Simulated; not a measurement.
# Mn2F4, PBE: a self-consistent calculation at fixed positions

Program: an electronic-structure code (development build), plane waves with its own PAW datasets. The cell is a known structure type with other elements put in, at an estimated volume. It was generated, and needn't be a real material.

## Input

Lengths are in Å, energies in eV and positions fractional. Keys for the starting density, mixing and convergence are left out.

```yaml
crystal:
  lattice:
    - [5.05092299, 0.0, 0.0]
    - [0.0, 5.05092299, 0.0]
    - [0.0, 0.0, 3.3202327]
  atoms:
    - { symbol: Mn, position: [0.0, 0.0, 0.0], spin: 5.0 }
    - { symbol: Mn, position: [0.5, 0.5, 0.5], spin: -5.0 }
    - { symbol: F, position: [0.304, 0.304, 0.0] }
    - { symbol: F, position: [0.696, 0.696, 0.0] }
    - { symbol: F, position: [0.804, 0.196, 0.5] }
    - { symbol: F, position: [0.196, 0.804, 0.5] }
kpoints:
  mp_grid: { grid: [4, 4, 5], shift: [0.5, 0.5, 0.5] }
magnetization:
  spin_polarized: true
scf:
  occupations: { method: fermi_dirac }
hamiltonian:
  pseudopotentials: { kind: paw }
  xc: pbe
basis:
  ecutwfc: 420
```

## Result

- Free energy: -11034.0496 eV per cell, -1839.0083 eV per atom (its zero depends on the PAW datasets)
- Energy extrapolated to zero smearing: -11034.0496 eV per cell
- Valence electrons: 58
- k-points at the start of the run: 18
- Spin: collinear
- Total spin moment of the cell: about 0.0 μB

Electrons near each atom are the smooth valence density's integral over a sphere (radii in Å: Mn 1.40, F 0.96). The spheres may overlap, only waves up to 11 Å⁻¹ are summed, and the values aren't ionic charges. The spin moments are the program's own, from other spheres that don't overlap.

| Atom | Electrons | Spin moment, μB |
|---|---|---|
| Mn 1 | 13.92 | 4.23 |
| Mn 2 | 13.92 | -4.23 |
| F 3 | 6.71 | -0.03 |
| F 4 | 6.71 | -0.03 |
| F 5 | 6.71 | 0.03 |
| F 6 | 6.71 | 0.03 |

Long-wave Fourier components of the smooth valence density, as its integral over the cell times exp(-iG·r), in electrons:

| h k l | d, Å | Re | Im |
|---|---|---|---|
| 1 1 0 | 3.571 | 25.0 | 0.00 |
| 1 -1 0 | 3.571 | 25.0 | 0.00 |
| 0 1 1 | 2.775 | 12.7 | 0.00 |
| 0 1 -1 | 2.775 | 12.7 | 0.00 |
| 1 0 1 | 2.775 | 12.7 | 0.00 |
| 1 0 -1 | 2.775 | 12.7 | 0.00 |
| 0 2 0 | 2.526 | 3.26 | 0.00 |
| 2 0 0 | 2.526 | 3.26 | 0.00 |
| 1 1 1 | 2.432 | -17.1 | 0.00 |
| 1 1 -1 | 2.432 | -17.1 | 0.00 |
| 1 -1 1 | 2.432 | 17.1 | 0.00 |
| 1 -1 -1 | 2.432 | 17.1 | 0.00 |
| 1 2 0 | 2.259 | 10.7 | 0.00 |
| 1 -2 0 | 2.259 | -10.7 | 0.00 |

This state isn't known to be the ground state.
